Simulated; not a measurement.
# CsSbF6, PBE: a self-consistent calculation at fixed positions

Program: an electronic-structure code (development build), plane waves with its own PAW datasets. The cell matches entry 1529843 of the Crystallography Open Database, at 0.994 times its volume per atom.

## Input

Lengths are in Å, energies in eV and positions fractional. Keys for the starting density, mixing and convergence are left out.

```yaml
crystal:
  lattice:
    - [3.944633, 2.277436, 2.748537]
    - [-3.944633, 2.277436, 2.748537]
    - [0.0, -4.554873, 2.748537]
  atoms:
    - { symbol: Cs, position: [0.5, 0.5, 0.5] }
    - { symbol: Sb, position: [0.0, 0.0, 0.0] }
    - { symbol: F, position: [0.1993, 0.2839, 0.9179] }
    - { symbol: F, position: [0.9179, 0.1993, 0.2839] }
    - { symbol: F, position: [0.2839, 0.9179, 0.1993] }
    - { symbol: F, position: [0.8007, 0.7161, 0.0821] }
    - { symbol: F, position: [0.0821, 0.8007, 0.7161] }
    - { symbol: F, position: [0.7161, 0.0821, 0.8007] }
kpoints:
  mp_grid: { grid: [4, 4, 4], shift: [0.5, 0.5, 0.5] }
magnetization:
  spin_polarized: false
scf:
  occupations: { method: fermi_dirac }
  lower_state_search: "off"
hamiltonian:
  pseudopotentials: { kind: paw }
  xc: pbe
basis:
  ecutwfc: 420
```

## Result

- Free energy: -17009.0966 eV per cell, -2126.1371 eV per atom (its zero depends on the PAW datasets)
- Energy extrapolated to zero smearing: -17009.0966 eV per cell
- Valence electrons: 66
- k-points at the start of the run: 12
- Spin: not polarised

Electrons near each atom are the smooth valence density's integral over a sphere (radii in Å: Cs 1.40, Sb 1.40, F 0.96). The spheres may overlap, only waves up to 11 Å⁻¹ are summed, and the values aren't ionic charges.

| Atom | Electrons |
|---|---|
| Cs 1 | 6.69 |
| Sb 2 | 14.65 |
| F 3 | 6.76 |
| F 4 | 6.76 |
| F 5 | 6.76 |
| F 6 | 6.76 |
| F 7 | 6.76 |
| F 8 | 6.76 |

Long-wave Fourier components of the smooth valence density, as the integral over the cell of the density times exp(-iG·r), in electrons:

| h k l | d, Å | Re | Im |
|---|---|---|---|
| 0 1 0 | 5.261 | 18.5 | 0.00 |
| 0 0 1 | 5.261 | 18.5 | 0.00 |
| 1 0 0 | 5.261 | 18.5 | 0.00 |
| 0 1 -1 | 3.945 | 14.9 | 0.00 |
| 1 0 -1 | 3.945 | 14.9 | 0.00 |
| 1 -1 0 | 3.945 | 14.9 | 0.00 |
| 1 1 0 | 3.530 | 14.2 | 0.00 |
| 0 1 1 | 3.530 | 14.2 | 0.00 |
| 1 0 1 | 3.530 | 14.2 | 0.00 |
| 1 1 -1 | 3.156 | 12.2 | 0.00 |
| 1 -1 1 | 3.156 | 12.2 | 0.00 |
| 1 -1 -1 | 3.156 | 12.2 | 0.00 |
| 1 1 1 | 2.748 | -19.8 | 0.00 |
| 0 2 0 | 2.631 | -2.16 | 0.00 |

This state isn't known to be the ground state.
